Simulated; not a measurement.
# AlAg2Br6, PBE: a self-consistent calculation at fixed positions

Program: an electronic-structure code (development build), plane waves with its own PAW datasets. The cell is a crystal's, with a point defect. It was generated, and needn't be a real material.

## Input

Lengths are in Å, energies in eV and positions fractional. Keys for the starting density, mixing and convergence are left out.

```yaml
crystal:
  lattice:
    - [6.91786, -0.013215, -0.007423]
    - [-3.470374, 5.783981, 0.242641]
    - [-3.469042, 2.166475, 5.713313]
  atoms:
    - { symbol: Al, position: [0.509603, 0.524154, 0.487709] }
    - { symbol: Ag, position: [0.791314, 0.191162, 0.344384] }
    - { symbol: Ag, position: [0.225234, 0.791287, 0.711239] }
    - { symbol: Br, position: [0.363954, 0.249538, 0.276664] }
    - { symbol: Br, position: [0.620454, 0.814268, 0.238215] }
    - { symbol: Br, position: [0.173714, 0.646255, 0.332455] }
    - { symbol: Br, position: [0.703508, 0.774529, 0.726602] }
    - { symbol: Br, position: [0.27195, 0.201306, 0.730831] }
    - { symbol: Br, position: [0.916588, 0.407284, 0.741518] }
kpoints:
  mp_grid: { grid: [3, 4, 3], shift: [0.5, 0.5, 0.5] }
magnetization:
  spin_polarized: false
scf:
  occupations: { method: fermi_dirac }
  lower_state_search: "off"
hamiltonian:
  pseudopotentials: { kind: paw }
  xc: pbe
basis:
  ecutwfc: 420
```

## Result

- Free energy: -32418.4947 eV per cell, -3602.0550 eV per atom (its zero depends on the PAW datasets)
- Energy extrapolated to zero smearing: -32418.3964 eV per cell
- Valence electrons: 83
- k-points at the start of the run: 18
- Spin: not polarised

Electrons near each atom are the smooth valence density's integral over a sphere (radii in Å: Al 1.40, Ag 1.40, Br 1.40). The spheres may overlap, only waves up to 11 Å⁻¹ are summed, and the values aren't ionic charges.

| Atom | Electrons |
|---|---|
| Al 1 | 3.20 |
| Ag 2 | 17.90 |
| Ag 3 | 17.99 |
| Br 4 | 6.08 |
| Br 5 | 6.47 |
| Br 6 | 6.13 |
| Br 7 | 6.14 |
| Br 8 | 6.17 |
| Br 9 | 6.18 |

Long-wave Fourier components of the smooth valence density, as its integral over the cell times exp(-iG·r), in electrons:

| h k l | d, Å | Re | Im |
|---|---|---|---|
| 1 -1 -1 | 5.683 | -6.17 | -2.87 |
| 1 0 0 | 5.659 | 2.49 | -2.91 |
| 0 0 1 | 5.615 | -20.0 | 2.92 |
| 0 1 0 | 5.319 | 5.31 | 1.91 |
| 0 1 1 | 4.951 | -22.9 | 1.61 |
| 1 -1 0 | 4.757 | -21.3 | 5.58 |
| 1 0 -1 | 4.754 | -23.7 | -8.22 |
| 1 -1 -2 | 3.510 | 20.9 | 8.39 |
| 1 0 1 | 3.500 | 17.5 | 2.19 |
| 2 -1 -1 | 3.459 | 25.8 | -1.28 |
| 1 -2 -1 | 3.364 | 16.3 | -0.01 |
| 1 1 0 | 3.353 | 15.0 | -0.19 |
| 0 1 -1 | 3.274 | 17.2 | 4.63 |
| 0 1 2 | 3.019 | 11.9 | -5.06 |

This state isn't known to be the ground state.
